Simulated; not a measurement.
# NBiCa3, a composed functional: a self-consistent calculation at fixed positions

Program: an electronic-structure code (development build), plane waves with its own PAW datasets. The cell is a known structure type with other elements put in, at an estimated volume, with no exact symmetry. It was generated, and needn't be a real material.

## Input

Lengths are in Å, energies in eV and positions fractional. Keys for the starting density, mixing and convergence are left out.

```yaml
crystal:
  lattice:
    - [4.89227186, 0.07163316, 0.11084382]
    - [0.07163316, 4.94687422, -0.05370372]
    - [0.11084382, -0.05370372, 5.11453777]
  atoms:
    - { symbol: "N", position: [0.544133, 0.528054, 0.473002] }
    - { symbol: Bi, position: [0.946843, 0.991265, 0.040565] }
    - { symbol: Ca, position: [0.051372, 0.515155, 0.500376] }
    - { symbol: Ca, position: [0.425605, 0.01826, 0.490768] }
    - { symbol: Ca, position: [0.501308, 0.494326, 0.964103] }
kpoints:
  mp_grid: { grid: [4, 4, 4], shift: [0.0, 0.0, 0.5] }
magnetization:
  spin_polarized: false
scf:
  occupations: { method: fermi_dirac }
  lower_state_search: "off"
hamiltonian:
  pseudopotentials: { kind: paw }
  xc:
    exchange: { pbe: { weight: 1.0, kappa: 0.721, mu: 0.2338 } }
    correlation: { pbe: { weight: 1.0, beta: 0.0848 } }
basis:
  ecutwfc: 420
```

## Result

- Free energy: -18245.4218 eV per cell, -3649.0844 eV per atom (its zero depends on the PAW datasets)
- Energy extrapolated to zero smearing: -18245.4211 eV per cell
- Valence electrons: 50
- k-points at the start of the run: 32
- Spin: not polarised

Electrons near each atom are the smooth valence density's integral over a sphere (radii in Å: N 1.02, Bi 1.40, Ca 1.40). The spheres may overlap, only waves up to 11 Å⁻¹ are summed, and the values aren't ionic charges.

| Atom | Electrons |
|---|---|
| N 1 | 4.66 |
| Bi 2 | 12.95 |
| Ca 3 | 8.54 |
| Ca 4 | 8.50 |
| Ca 5 | 8.47 |

Long-wave Fourier components of the smooth valence density, as its integral over the cell times exp(-iG·r), in electrons:

| h k l | d, Å | Re | Im |
|---|---|---|---|
| 0 0 1 | 5.110 | -1.09 | -2.48 |
| 0 1 0 | 4.944 | -0.59 | 1.04 |
| 1 0 0 | 4.887 | -0.67 | -0.74 |
| 1 0 1 | 3.614 | 6.74 | 4.21 |
| 0 1 -1 | 3.594 | 6.66 | 3.21 |
| 1 1 0 | 3.529 | 6.87 | 2.31 |
| 0 1 1 | 3.514 | 7.00 | -3.77 |
| 1 0 -1 | 3.455 | 4.93 | 9.24 |
| 1 -1 0 | 3.425 | 7.59 | -0.18 |
| 1 1 1 | 2.926 | 19.7 | 3.32 |
| 1 -1 1 | 2.909 | 19.3 | 2.96 |
| 1 1 -1 | 2.882 | 18.7 | 4.79 |
| 1 -1 -1 | 2.785 | 17.8 | 4.57 |
| 0 0 2 | 2.555 | 22.5 | 0.48 |

This state isn't known to be the ground state.
